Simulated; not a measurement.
# IS2Cr, PBE with spin-orbit coupling: a self-consistent calculation at fixed positions

Program: an electronic-structure code (development build), plane waves with its own PAW datasets. The cell is a known structure type with other elements put in, then strained and with its atoms displaced. It was generated, and needn't be a real material.

## Input

Lengths are in Å, energies in eV and positions fractional. Keys for the starting density, mixing and convergence are left out.

```yaml
crystal:
  lattice:
    - [3.827546, -0.116325, -0.052481]
    - [-2.014513, 3.281989, 0.021692]
    - [-2.055737, 1.121922, 7.623622]
  atoms:
    - { symbol: I, position: [0.234724, 0.807494, 0.540518] }
    - { symbol: S, position: [0.444695, 0.671249, 0.156326] }
    - { symbol: Cr, position: [0.033038, 0.992569, 0.007955] }
    - { symbol: S, position: [0.604502, 0.394339, 0.812573] }
kpoints:
  mp_grid: { grid: [6, 6, 3], shift: [0.5, 0.5, 0.5] }
magnetization:
  noncollinear: true
  spin_orbit: true
scf:
  occupations: { method: gaussian, width: 0.0389 }
hamiltonian:
  pseudopotentials: { kind: paw_fr }
  xc: pbe
basis:
  ecutwfc: 420
```

## Result

- Free energy: -12697.0363 eV per cell, -3174.2591 eV per atom (its zero depends on the PAW datasets)
- Energy extrapolated to zero smearing: -12697.0335 eV per cell
- Valence electrons: 43
- k-points at the start of the run: 54
- Spin: spinor wavefunctions, with every site's spin moment under 0.01 μB

Electrons near each atom are the smooth valence density's integral over a sphere (radii in Å: I 1.40, S 1.32, Cr 1.40). The spheres may overlap, only waves up to 11 Å⁻¹ are summed, and the values aren't ionic charges.

| Atom | Electrons |
|---|---|
| I 1 | 14.94 |
| S 2 | 5.21 |
| Cr 3 | 13.08 |
| S 4 | 5.12 |

Long-wave Fourier components of the smooth valence density, as its integral over the cell times exp(-iG·r), in electrons:

| h k l | d, Å | Re | Im |
|---|---|---|---|
| 0 0 1 | 7.597 | 2.89 | 3.71 |
| 0 0 2 | 3.798 | 17.2 | -7.64 |
| 1 -1 -1 | 3.353 | 13.4 | 5.36 |
| 1 -1 0 | 3.219 | 0.91 | -7.09 |
| 0 1 0 | 3.189 | 9.82 | 11.1 |
| 1 0 0 | 3.158 | 5.56 | -11.7 |
| 1 0 -1 | 3.102 | 5.83 | 8.15 |
| 0 1 1 | 3.095 | 5.48 | -8.62 |
| 1 -1 -2 | 2.935 | -1.11 | -8.90 |
| 0 1 -1 | 2.808 | 3.61 | -7.20 |
| 1 0 1 | 2.760 | 6.29 | 7.20 |
| 1 -1 1 | 2.685 | 21.1 | -0.15 |
| 1 0 -2 | 2.651 | 16.8 | -9.48 |
| 0 1 2 | 2.624 | 19.1 | 5.24 |

A later search on this cell and these settings reached a state 270 meV per atom lower, so the state above isn't the ground state.
